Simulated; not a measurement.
# SeCr, a composed functional: a self-consistent calculation at fixed positions

Program: an electronic-structure code (development build), plane waves with its own PAW datasets. The cell is a known structure type with other elements put in, at an estimated volume. It was generated, and needn't be a real material.

## Input

Lengths are in Å, energies in eV and positions fractional. Keys for the starting density, mixing and convergence are left out.

```yaml
crystal:
  lattice:
    - [0.0, 2.79662819, 2.79662819]
    - [2.79662819, 0.0, 2.79662819]
    - [2.79662819, 2.79662819, 0.0]
  atoms:
    - { symbol: Se, position: [0.25, 0.25, 0.25] }
    - { symbol: Cr, position: [0.0, 0.0, 0.0] }
kpoints:
  mp_grid: { grid: [3, 3, 3], shift: [0, 0, 0] }
magnetization:
  spin_polarized: false
scf:
  occupations: { method: cold, width: 0.167 }
hamiltonian:
  pseudopotentials: { kind: paw }
  xc: { preset: r2scan0, exx: 0.384 }
basis:
  ecutwfc: 500
```

## Result

The hybrid ran on the mesh above. Its free energy and density were then corrected to a 6×6×6 mesh, by adding the change that an r2SCAN run showed between the two meshes.

- Free energy: -8856.0967 eV per cell, -4428.0484 eV per atom (its zero depends on the PAW datasets)
- Valence electrons: 30
- k-points at the start of the run: 4
- Spin: not polarised

Electrons near each atom are the smooth valence density's integral over a sphere (radii in Å: Se 1.40, Cr 1.40). The spheres may overlap, only waves up to 11 Å⁻¹ are summed, and the values aren't ionic charges.

| Atom | Electrons |
|---|---|
| Se 1 | 15.37 |
| Cr 2 | 13.28 |

Long-wave Fourier components of the smooth valence density, as the integral over the cell of the density times exp(-iG·r), in electrons:

| h k l | d, Å | Re | Im |
|---|---|---|---|
| 0 0 1 | 3.229 | 9.77 | -11.5 |
| 0 1 0 | 3.229 | 9.77 | -11.5 |
| 1 0 0 | 3.229 | 9.77 | -11.5 |
| 1 1 1 | 3.229 | 9.77 | 11.5 |
| 0 1 1 | 2.797 | -1.40 | 0.00 |
| 1 0 1 | 2.797 | -1.40 | 0.00 |
| 1 1 0 | 2.797 | -1.40 | 0.00 |
| 1 2 1 | 1.978 | 14.2 | 0.00 |
| 2 1 1 | 1.978 | 14.2 | 0.00 |
| 0 1 -1 | 1.978 | 14.2 | 0.00 |
| 1 0 -1 | 1.978 | 14.2 | 0.00 |
| 1 1 2 | 1.978 | 14.2 | 0.00 |
| 1 -1 0 | 1.978 | 14.2 | 0.00 |
| 0 1 2 | 1.686 | 5.43 | 6.36 |

This state isn't known to be the ground state. Spin polarisation was switched off, and a magnetic state may lie much lower.
